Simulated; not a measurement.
# Ba2Cd2F8, PBE with spin-orbit coupling: a self-consistent calculation at fixed positions

Program: an electronic-structure code (development build), plane waves with its own PAW datasets. The cell is a known structure type with other elements put in, then strained and with its atoms displaced. It was generated, and needn't be a real material.

## Input

Lengths are in Å, energies in eV and positions fractional. Keys for the starting density, mixing and convergence are left out.

```yaml
crystal:
  lattice:
    - [4.346917, 0.022678, 0.057337]
    - [2.134171, -7.555421, 0.106041]
    - [-0.079858, 0.062205, -5.989808]
  atoms:
    - { symbol: Ba, position: [0.879793, 0.295785, 0.54276] }
    - { symbol: Ba, position: [0.139015, 0.71417, 0.033775] }
    - { symbol: Cd, position: [0.430731, 0.170017, 0.001906] }
    - { symbol: Cd, position: [0.583296, 0.817908, 0.513253] }
    - { symbol: F, position: [0.29584, 0.389816, 0.794786] }
    - { symbol: F, position: [0.699651, 0.615921, 0.31048] }
    - { symbol: F, position: [0.334221, 0.347997, 0.248761] }
    - { symbol: F, position: [0.66669, 0.664535, 0.779384] }
    - { symbol: F, position: [0.470731, 0.068714, 0.678365] }
    - { symbol: F, position: [0.50262, 0.954005, 0.163816] }
    - { symbol: F, position: [0.916423, 0.162325, 0.991973] }
    - { symbol: F, position: [0.070621, 0.838647, 0.499789] }
kpoints:
  mp_grid: { grid: [4, 3, 3], shift: [0.0, 0.5, 0.5] }
magnetization:
  noncollinear: true
  spin_orbit: true
scf:
  occupations: { method: fermi_dirac }
hamiltonian:
  pseudopotentials: { kind: paw_fr }
  xc: pbe
basis:
  ecutwfc: 420
```

## Result

- Free energy: -34901.2986 eV per cell, -2908.4415 eV per atom (its zero depends on the PAW datasets)
- Energy extrapolated to zero smearing: -34901.2986 eV per cell
- Valence electrons: 116
- k-points at the start of the run: 19
- Spin: spinor wavefunctions, with every site's spin moment under 0.01 μB

Electrons near each atom are the smooth valence density's integral over a sphere (radii in Å: Ba 1.40, Cd 1.40, F 0.96). The spheres may overlap, only waves up to 11 Å⁻¹ are summed, and the values aren't ionic charges.

| Atom | Electrons |
|---|---|
| Ba 1 | 7.30 |
| Ba 2 | 7.30 |
| Cd 3 | 19.37 |
| Cd 4 | 19.18 |
| F 5 | 6.73 |
| F 6 | 6.76 |
| F 7 | 6.74 |
| F 8 | 6.75 |
| F 9 | 6.75 |
| F 10 | 6.77 |
| F 11 | 6.72 |
| F 12 | 6.71 |

Long-wave Fourier components of the smooth valence density, as its integral over the cell times exp(-iG·r), in electrons:

| h k l | d, Å | Re | Im |
|---|---|---|---|
| 0 1 0 | 7.565 | 14.5 | 0.25 |
| 0 0 1 | 5.987 | 1.38 | 2.35 |
| 0 1 -1 | 4.743 | -1.06 | -29.5 |
| 0 1 1 | 4.648 | 4.73 | -28.2 |
| 1 0 0 | 4.189 | -32.2 | 0.14 |
| 1 1 0 | 4.165 | -32.0 | 0.17 |
| 0 2 0 | 3.783 | -26.2 | -1.76 |
| 1 1 -1 | 3.470 | -0.05 | 20.7 |
| 1 0 -1 | 3.465 | -1.32 | -15.9 |
| 1 0 1 | 3.401 | -2.72 | -16.4 |
| 1 1 1 | 3.370 | 0.36 | 17.6 |
| 1 -1 0 | 3.310 | 5.29 | -0.65 |
| 1 2 0 | 3.275 | 9.76 | 0.44 |
| 0 2 -1 | 3.228 | -2.95 | -28.1 |

This state isn't known to be the ground state.
